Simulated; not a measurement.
# Cu2TmGe2, PBE +U: a self-consistent calculation at fixed positions

Program: an electronic-structure code (development build), plane waves with its own PAW datasets. The cell matches entry 1533159 of the Crystallography Open Database, at 1.021 times its volume per atom.

## Input

Lengths are in Å, energies in eV and positions fractional. Keys for the starting density, mixing and convergence are left out.

```yaml
crystal:
  lattice:
    - [-2.00956936, 2.00956936, 5.19993113]
    - [2.00956936, -2.00956936, 5.19993113]
    - [2.00956936, 2.00956936, -5.19993113]
  atoms:
    - { symbol: Cu, position: [0.3823, 0.3823, 0.0], spin: 1.0 }
    - { symbol: Cu, position: [0.6177, 0.6177, 0.0], spin: 1.0 }
    - { symbol: Tm, position: [0.0, 0.0, 0.0], spin: 2.0 }
    - { symbol: Ge, position: [0.75, 0.25, 0.5], spin: 0.0 }
    - { symbol: Ge, position: [0.25, 0.75, 0.5], spin: 0.0 }
kpoints:
  mp_grid: { grid: [5, 5, 6], shift: [0.5, 0.5, 0.0] }
magnetization:
  spin_polarized: true
scf:
  occupations: { method: fermi_dirac }
hamiltonian:
  pseudopotentials: { kind: paw }
  xc: pbe
  hubbard:
    projectors: all-electron-ortho-atomic
    sites:
      - { species: Cu, l: d, u_eff: 1.29 }
      - { species: Tm, l: f, u_eff: 7.14 }
basis:
  ecutwfc: 420
```

## Result

- Free energy: -34752.1772 eV per cell, -6950.4354 eV per atom (its zero depends on the PAW datasets)
- Energy extrapolated to zero smearing: -34752.1519 eV per cell
- Valence electrons: 89
- k-points at the start of the run: 76 (the crystal's symmetry wasn't imposed)
- Spin: collinear
- Total spin moment of the cell: about 1.0 μB

Electrons near each atom are the smooth valence density's integral over a sphere (radii in Å: Cu 1.40, Tm 1.40, Ge 1.40). The spheres may overlap, only waves up to 11 Å⁻¹ are summed, and the values aren't ionic charges. The spin moments are the program's own, from other spheres that don't overlap.

| Atom | Electrons | Spin moment, μB |
|---|---|---|
| Cu 1 | 18.84 | 0.00 |
| Cu 2 | 18.84 | 0.00 |
| Tm 3 | 20.87 | 1.03 |
| Ge 4 | 13.08 | 0.00 |
| Ge 5 | 13.08 | 0.00 |

Long-wave Fourier components of the smooth valence density, as its integral over the cell times exp(-iG·r), in electrons:

| h k l | d, Å | Re | Im |
|---|---|---|---|
| 1 1 -1 | 5.200 | -1.17 | 0.00 |
| 0 1 0 | 3.749 | -5.79 | 0.00 |
| 0 1 -1 | 3.749 | -5.79 | 0.00 |
| 1 0 0 | 3.749 | -5.80 | 0.00 |
| 1 0 -1 | 3.749 | -5.79 | 0.00 |
| 0 0 1 | 2.842 | 25.0 | 0.00 |
| 1 -1 0 | 2.842 | 25.0 | 0.00 |
| 1 2 -2 | 2.625 | 31.1 | 0.00 |
| 1 2 -1 | 2.625 | 31.1 | 0.00 |
| 2 1 -2 | 2.625 | 31.1 | 0.00 |
| 2 1 -1 | 2.625 | 31.1 | 0.00 |
| 2 2 -2 | 2.600 | 5.52 | 0.00 |
| 0 2 -1 | 2.494 | 33.7 | 0.00 |
| 1 1 0 | 2.494 | 33.7 | 0.00 |

This state isn't known to be the ground state. An open f shell has many self-consistent states, and a run often ends in a higher one.
